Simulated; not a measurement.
# Sc2P2O8, a composed functional: a self-consistent calculation at fixed positions

Program: an electronic-structure code (development build), plane waves with its own PAW datasets. The cell is strained, with displaced atoms. It was generated, and needn't be a real material.

## Input

Lengths are in Å, energies in eV and positions fractional. Keys for the starting density, mixing and convergence are left out.

```yaml
crystal:
  lattice:
    - [-3.279655, 3.287749, 2.802429]
    - [3.356204, -3.457937, 3.082527]
    - [3.21553, 3.393812, -2.995628]
  atoms:
    - { symbol: Sc, position: [0.839083, 0.100277, 0.745336] }
    - { symbol: Sc, position: [0.112304, 0.896255, 0.247473] }
    - { symbol: P, position: [0.667283, 0.421427, 0.288622] }
    - { symbol: P, position: [0.37893, 0.624847, 0.734495] }
    - { symbol: O, position: [0.606512, 0.174303, 0.407189] }
    - { symbol: O, position: [0.237448, 0.284496, 0.594501] }
    - { symbol: O, position: [0.266921, 0.185132, 0.055639] }
    - { symbol: O, position: [0.215833, 0.6276, 0.918623] }
    - { symbol: O, position: [0.348187, 0.822108, 0.58279] }
    - { symbol: O, position: [0.798802, 0.393621, 0.081479] }
    - { symbol: O, position: [0.728062, 0.800123, 0.960943] }
    - { symbol: O, position: [0.788019, 0.721909, 0.426304] }
kpoints:
  mp_grid: { grid: [4, 4, 4], shift: [0.5, 0.5, 0.5] }
magnetization:
  spin_polarized: false
scf:
  occupations: { method: fermi_dirac }
  lower_state_search: "off"
hamiltonian:
  pseudopotentials: { kind: paw }
  xc: { exchange: r2scan, correlation: pbe }
basis:
  ecutwfc: 500
```

## Result

- Free energy: -10361.8235 eV per cell, -863.4853 eV per atom (its zero depends on the PAW datasets)
- Energy extrapolated to zero smearing: -10361.8235 eV per cell
- Valence electrons: 80
- k-points at the start of the run: 32
- Spin: not polarised

Electrons near each atom are the smooth valence density's integral over a sphere (radii in Å: Sc 1.40, P 1.39, O 0.95). The spheres may overlap, only waves up to 11 Å⁻¹ are summed, and the values aren't ionic charges.

| Atom | Electrons |
|---|---|
| Sc 1 | 9.54 |
| Sc 2 | 9.87 |
| P 3 | 9.48 |
| P 4 | 9.26 |
| O 5 | 5.83 |
| O 6 | 5.96 |
| O 7 | 5.80 |
| O 8 | 5.98 |
| O 9 | 5.86 |
| O 10 | 6.01 |
| O 11 | 5.98 |
| O 12 | 6.18 |

Long-wave Fourier components of the smooth valence density, as the integral over the cell of the density times exp(-iG·r), in electrons:

| h k l | d, Å | Re | Im |
|---|---|---|---|
| 1 -1 0 | 4.724 | 1.64 | -2.33 |
| 0 0 1 | 4.639 | 0.41 | -0.18 |
| 0 1 -1 | 4.541 | -5.12 | 0.61 |
| 0 1 0 | 4.436 | 7.01 | 1.47 |
| 1 0 -1 | 4.325 | 2.85 | 2.31 |
| 1 0 0 | 4.289 | 2.79 | 0.53 |
| 1 -1 1 | 3.336 | -22.7 | -0.53 |
| 1 -1 -1 | 3.285 | 24.6 | 2.86 |
| 1 1 -1 | 2.938 | 3.65 | -2.56 |
| 1 -2 1 | 2.741 | 3.59 | -2.22 |
| 1 -2 0 | 2.703 | 3.97 | -0.35 |
| 0 1 -2 | 2.681 | 2.12 | 2.18 |
| 1 0 -2 | 2.622 | 2.86 | 0.57 |
| 0 1 1 | 2.616 | -3.43 | 0.25 |

This state isn't known to be the ground state.
